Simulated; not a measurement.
# Pt2Bi2, r2SCANh: a self-consistent calculation at fixed positions

Program: an electronic-structure code (development build), plane waves with its own PAW datasets. The cell matches entry 9008911 of the Crystallography Open Database, at 1.003 times its volume per atom.

## Input

Lengths are in Å, energies in eV and positions fractional. Keys for the starting density, mixing and convergence are left out.

```yaml
crystal:
  lattice:
    - [4.319513, 0.0, 0.0]
    - [-2.159756, 3.740808, 0.0]
    - [0.0, 0.0, 5.495742]
  atoms:
    - { symbol: Pt, position: [0.0, 0.0, 0.0] }
    - { symbol: Pt, position: [0.0, 0.0, 0.5] }
    - { symbol: Bi, position: [0.33333, 0.66667, 0.25] }
    - { symbol: Bi, position: [0.66666, 0.33333, 0.75] }
kpoints:
  mp_grid: { grid: [3, 3, 2], shift: [0, 0, 0] }
magnetization:
  spin_polarized: false
scf:
  occupations: { method: cold, width: 0.1708 }
hamiltonian:
  pseudopotentials: { kind: paw }
  xc: r2scanh
basis:
  ecutwfc: 500
```

## Result

The hybrid ran on the mesh above. Its free energy and density were then corrected to a 5×5×4 mesh, by adding the change that an r2SCAN run showed between the two meshes.

- Free energy: -49892.0345 eV per cell, -12473.0086 eV per atom (its zero depends on the PAW datasets)
- Valence electrons: 66
- k-points at the start of the run: 6
- Spin: not polarised

Electrons near each atom are the smooth valence density's integral over a sphere (radii in Å: Pt 1.40, Bi 1.40). The spheres may overlap, only waves up to 11 Å⁻¹ are summed, and the values aren't ionic charges.

| Atom | Electrons |
|---|---|
| Pt 1 | 17.14 |
| Pt 2 | 17.14 |
| Bi 3 | 12.87 |
| Bi 4 | 12.87 |

Long-wave Fourier components of the smooth valence density, as its integral over the cell times exp(-iG·r), in electrons:

| h k l | d, Å | Re | Im |
|---|---|---|---|
| 1 0 0 | 3.741 | 16.2 | 0.00 |
| 1 -1 0 | 3.741 | 16.2 | 0.00 |
| 0 1 0 | 3.741 | 16.2 | 0.00 |
| 1 0 1 | 3.092 | -14.1 | 0.00 |
| 1 0 -1 | 3.092 | 14.1 | 0.00 |
| 1 -1 1 | 3.092 | 14.1 | 0.00 |
| 1 -1 -1 | 3.092 | -14.1 | 0.00 |
| 0 1 1 | 3.092 | 14.1 | 0.00 |
| 0 1 -1 | 3.092 | -14.1 | 0.00 |
| 0 0 2 | 2.748 | 5.82 | 0.00 |
| 0 1 2 | 2.215 | 20.3 | 0.00 |
| 0 1 -2 | 2.215 | 20.3 | 0.00 |
| 1 0 2 | 2.215 | 20.3 | 0.00 |
| 1 0 -2 | 2.215 | 20.3 | 0.00 |

This state isn't known to be the ground state.
